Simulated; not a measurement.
# Ti, PBE: a self-consistent calculation at fixed positions

Program: an electronic-structure code (development build), plane waves with its own PAW datasets. The system is an isolated atom, molecule or cluster in a periodic box.

## Input

Lengths are in Å, energies in eV and positions fractional. Keys for the starting density, mixing and convergence are left out.

```yaml
crystal:
  lattice:
    - [7.894613, 0.0, 0.0]
    - [0.0, 7.67626, 0.0]
    - [0.0, 0.0, 5.592356]
  atoms:
    - { symbol: Ti, position: [0.289537, 0.283429, 0.036678] }
kpoints:
  mp_grid: { grid: [1, 1, 1], shift: [0.0, 0.0, 0.0] }
magnetization:
  spin_polarized: false
scf:
  occupations: { method: fermi_dirac }
  lower_state_search: "off"
hamiltonian:
  pseudopotentials: { kind: paw }
  xc: pbe
basis:
  ecutwfc: 420
```

## Result

- Free energy: -2494.0955 eV per cell, -2494.0955 eV per atom (its zero depends on the PAW datasets)
- Energy extrapolated to zero smearing: -2493.8388 eV per cell
- Valence electrons: 12
- k-points at the start of the run: 1
- Spin: not polarised

Electrons near each atom are the smooth valence density's integral over a sphere (radii in Å: Ti 1.40). The spheres may overlap, only waves up to 11 Å⁻¹ are summed, and the values aren't ionic charges.

| Atom | Electrons |
|---|---|
| Ti 1 | 10.24 |

Long-wave Fourier components of the smooth valence density, as its integral over the cell times exp(-iG·r), in electrons:

| h k l | d, Å | Re | Im |
|---|---|---|---|
| 1 0 0 | 7.895 | -2.66 | -10.5 |
| 0 1 0 | 7.676 | -2.24 | -10.5 |
| 0 0 1 | 5.592 | 9.43 | -2.21 |
| 1 1 0 | 5.503 | -8.84 | 4.36 |
| 1 -1 0 | 5.503 | 9.85 | -0.38 |
| 1 0 1 | 4.563 | -4.16 | -8.02 |
| 1 0 -1 | 4.563 | -0.16 | -9.03 |
| 0 1 1 | 4.520 | -3.84 | -8.13 |
| 0 1 -1 | 4.520 | 0.18 | -8.99 |
| 2 0 0 | 3.947 | -7.58 | 4.11 |
| 1 1 1 | 3.923 | -6.52 | 5.37 |
| 1 1 -1 | 3.923 | -8.23 | 1.91 |
| 1 -1 1 | 3.923 | 8.14 | -2.24 |
| 1 -1 -1 | 3.923 | 8.29 | 1.61 |

This state isn't known to be the ground state.
